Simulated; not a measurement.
# CdCrF6, RPBE: a self-consistent calculation at fixed positions

Program: an electronic-structure code (development build), plane waves with its own PAW datasets. The cell matches entry 1525283 of the Crystallography Open Database, at 0.970 times its volume per atom.

## Input

Lengths are in Å, energies in eV and positions fractional. Keys for the starting density, mixing and convergence are left out.

```yaml
crystal:
  lattice:
    - [2.54433402, 1.46897174, 4.64481541]
    - [-2.54433402, 1.46897174, 4.64481541]
    - [0.0, -2.93794349, 4.64481541]
  atoms:
    - { symbol: Cd, position: [0.5, 0.5, 0.5] }
    - { symbol: Cr, position: [0.0, 0.0, 0.0] }
    - { symbol: F, position: [0.22, 0.63, 0.925] }
    - { symbol: F, position: [0.925, 0.22, 0.63] }
    - { symbol: F, position: [0.63, 0.925, 0.22] }
    - { symbol: F, position: [0.78, 0.37, 0.075] }
    - { symbol: F, position: [0.075, 0.78, 0.37] }
    - { symbol: F, position: [0.37, 0.075, 0.78] }
kpoints:
  mp_grid: { grid: [4, 4, 4], shift: [0.5, 0.5, 0.5] }
magnetization:
  spin_polarized: false
scf:
  occupations: { method: fermi_dirac }
  lower_state_search: "off"
hamiltonian:
  pseudopotentials: { kind: paw }
  xc: rpbe
basis:
  ecutwfc: 420
```

## Result

- Free energy: -16508.9899 eV per cell, -2063.6237 eV per atom (its zero depends on the PAW datasets)
- Energy extrapolated to zero smearing: -16508.8099 eV per cell
- Valence electrons: 76
- k-points at the start of the run: 12
- Spin: not polarised

Electrons near each atom are the smooth valence density's integral over a sphere (radii in Å: Cd 1.40, Cr 1.40, F 0.96). The spheres may overlap, only waves up to 11 Å⁻¹ are summed, and the values aren't ionic charges.

| Atom | Electrons |
|---|---|
| Cd 1 | 18.63 |
| Cr 2 | 15.21 |
| F 3 | 6.73 |
| F 4 | 6.73 |
| F 5 | 6.73 |
| F 6 | 6.73 |
| F 7 | 6.73 |
| F 8 | 6.73 |

Long-wave Fourier components of the smooth valence density, as its integral over the cell times exp(-iG·r), in electrons:

| h k l | d, Å | Re | Im |
|---|---|---|---|
| 1 1 1 | 4.645 | 0.80 | 0.00 |
| 0 0 1 | 4.202 | -0.14 | 0.00 |
| 0 1 0 | 4.202 | -0.14 | 0.00 |
| 1 0 0 | 4.202 | -0.14 | 0.00 |
| 0 1 1 | 3.724 | 28.4 | 0.00 |
| 1 0 1 | 3.724 | 28.4 | 0.00 |
| 1 1 0 | 3.724 | 28.4 | 0.00 |
| 1 1 2 | 2.733 | 19.8 | 0.00 |
| 1 2 1 | 2.733 | 19.8 | 0.00 |
| 2 1 1 | 2.733 | 19.8 | 0.00 |
| 0 1 -1 | 2.544 | 6.29 | 0.00 |
| 1 0 -1 | 2.544 | 6.29 | 0.00 |
| 1 -1 0 | 2.544 | 6.29 | 0.00 |
| 2 1 2 | 2.355 | -6.47 | 0.00 |

This state isn't known to be the ground state.
